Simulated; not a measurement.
# Co2S4Cs4, a composed functional: a self-consistent calculation at fixed positions

Program: an electronic-structure code (development build), plane waves with its own PAW datasets. The cell is a known structure type with other elements put in, at an estimated volume. It was generated, and needn't be a real material.

## Input

Lengths are in Å, energies in eV and positions fractional. Keys for the starting density, mixing and convergence are left out.

```yaml
crystal:
  lattice:
    - [0.0, 0.0, 6.456435]
    - [7.639208, 0.0, 0.0]
    - [3.819604, 6.936087, -3.228217]
  atoms:
    - { symbol: Co, position: [0.25, 0.0, 0.0] }
    - { symbol: Co, position: [0.75, 0.0, 0.0] }
    - { symbol: S, position: [0.9047, 0.2732, 0.8094] }
    - { symbol: S, position: [0.0953, 0.7268, 0.1906] }
    - { symbol: S, position: [0.5953, 0.0826, 0.1906] }
    - { symbol: S, position: [0.4047, 0.9174, 0.8094] }
    - { symbol: Cs, position: [0.1504, 0.1924, 0.3008] }
    - { symbol: Cs, position: [0.8496, 0.8076, 0.6992] }
    - { symbol: Cs, position: [0.3496, 0.4932, 0.6992] }
    - { symbol: Cs, position: [0.6504, 0.5068, 0.3008] }
kpoints:
  mp_grid: { grid: [2, 2, 2], shift: [0, 0, 0] }
magnetization:
  spin_polarized: false
scf:
  occupations: { method: fermi_dirac, width: 0.0336 }
hamiltonian:
  pseudopotentials: { kind: paw }
  xc:
    exchange: pbe
    correlation: pbe
    exx: { coeff: 0.483, omega: 0.312 }
basis:
  ecutwfc: 420
```

## Result

The hybrid ran on the mesh above. Its free energy and density were then corrected to a 3×3×3 mesh, by adding the change that a PBE run showed between the two meshes.

- Free energy: -36583.3660 eV per cell, -3658.3366 eV per atom (its zero depends on the PAW datasets)
- Valence electrons: 94
- k-points at the start of the run: 5
- Spin: not polarised

Electrons near each atom are the smooth valence density's integral over a sphere (radii in Å: Co 1.39, S 1.32, Cs 1.40). The spheres may overlap, only waves up to 11 Å⁻¹ are summed, and the values aren't ionic charges.

| Atom | Electrons |
|---|---|
| Co 1 | 16.17 |
| Co 2 | 16.17 |
| S 3 | 5.26 |
| S 4 | 5.26 |
| S 5 | 5.26 |
| S 6 | 5.26 |
| Cs 7 | 6.70 |
| Cs 8 | 6.70 |
| Cs 9 | 6.70 |
| Cs 10 | 6.70 |

Long-wave Fourier components of the smooth valence density, as its integral over the cell times exp(-iG·r), in electrons:

| h k l | d, Å | Re | Im |
|---|---|---|---|
| 0 0 1 | 6.936 | 30.8 | 0.00 |
| 0 1 0 | 6.692 | 30.4 | 0.00 |
| 0 1 1 | 6.692 | 30.4 | 0.00 |
| 1 1 1 | 4.019 | -1.56 | 0.00 |
| 1 1 -1 | 4.019 | 1.56 | 0.00 |
| 1 -1 0 | 4.019 | 1.56 | 0.00 |
| 1 -1 -2 | 4.019 | -1.56 | 0.00 |
| 0 1 2 | 3.956 | 36.0 | 0.00 |
| 0 1 -1 | 3.956 | 36.0 | 0.00 |
| 0 2 1 | 3.820 | 11.5 | 0.00 |
| 0 0 2 | 3.468 | 4.27 | 0.00 |
| 0 2 0 | 3.346 | 25.1 | 0.00 |
| 0 2 2 | 3.346 | 25.1 | 0.00 |
| 2 0 -1 | 3.228 | -0.18 | 0.00 |

This state isn't known to be the ground state.
